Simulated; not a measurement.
# F6TiAg, a composed functional: a self-consistent calculation at fixed positions

Program: an electronic-structure code (development build), plane waves with its own PAW datasets. The cell is a slab in vacuum. It was generated, and needn't be a real material.

## Input

Lengths are in Å, energies in eV and positions fractional. Keys for the starting density, mixing and convergence are left out.

```yaml
crystal:
  lattice:
    - [5.629027, 0.0, 0.0]
    - [-0.05777, 5.163164, 0.0]
    - [0.0, 0.0, 19.66194299]
  atoms:
    - { symbol: F, position: [0.515295, 0.915746, 0.49126972] }
    - { symbol: F, position: [0.241984, 0.352277, 0.43230723] }
    - { symbol: Ti, position: [0.354707, 0.641169, 0.46654314] }
    - { symbol: F, position: [0.401812, 0.561828, 0.54573916] }
    - { symbol: F, position: [0.915212, 0.285742, 0.56769278] }
    - { symbol: F, position: [0.656925, 0.499746, 0.44761125] }
    - { symbol: F, position: [0.097533, 0.824145, 0.49050159] }
    - { symbol: Ag, position: [0.877363, 0.154481, 0.45883103] }
kpoints:
  mp_grid: { grid: [3, 4, 1], shift: [0.5, 0.0, 0.0] }
magnetization:
  spin_polarized: true
scf:
  occupations: { method: fermi_dirac }
hamiltonian:
  pseudopotentials: { kind: paw }
  xc: { exchange: r2scan, correlation: pbe }
efield:
  axis: 3
  dipole_correction: true
  amplitude: 0.118
basis:
  ecutwfc: 500
```

## Result

- Free energy: -14967.0452 eV per cell, -1870.8807 eV per atom (its zero depends on the PAW datasets)
- Energy extrapolated to zero smearing: -14967.0425 eV per cell
- Valence electrons: 73
- k-points at the start of the run: 7
- Spin: collinear
- Total spin moment of the cell: about 1.0 μB

Electrons near each atom are the smooth valence density's integral over a sphere (radii in Å: F 0.96, Ti 1.40, Ag 1.40). The spheres may overlap, only waves up to 11 Å⁻¹ are summed, and the values aren't ionic charges. The spin moments are the program's own, from other spheres that don't overlap.

| Atom | Electrons | Spin moment, μB |
|---|---|---|
| F 1 | 6.81 | 0.00 |
| F 2 | 6.82 | 0.00 |
| Ti 3 | 13.69 | 0.00 |
| F 4 | 6.82 | 0.00 |
| F 5 | 6.45 | 0.63 |
| F 6 | 6.78 | 0.03 |
| F 7 | 6.79 | 0.02 |
| Ag 8 | 17.76 | 0.28 |

Long-wave Fourier components of the smooth valence density, as the integral over the cell of the density times exp(-iG·r), in electrons:

| h k l | d, Å | Re | Im |
|---|---|---|---|
| 0 0 1 | 19.662 | -69.6 | -8.16 |
| 0 0 2 | 9.831 | 59.9 | 15.4 |
| 0 0 3 | 6.554 | -45.7 | -20.8 |
| 1 0 0 | 5.629 | 1.63 | -0.87 |
| 1 0 1 | 5.411 | -1.29 | 1.03 |
| 1 0 -1 | 5.411 | -1.18 | 0.82 |
| 0 1 0 | 5.163 | -6.26 | -6.04 |
| 0 1 1 | 4.994 | 3.64 | 4.72 |
| 0 1 -1 | 4.994 | 7.00 | 4.84 |
| 0 0 4 | 4.915 | 29.6 | 24.1 |
| 1 0 2 | 4.885 | -0.02 | -1.08 |
| 1 0 -2 | 4.885 | 0.36 | -1.11 |
| 0 1 2 | 4.571 | 0.41 | -0.99 |
| 0 1 -2 | 4.571 | -5.81 | -1.63 |

This state isn't known to be the ground state.
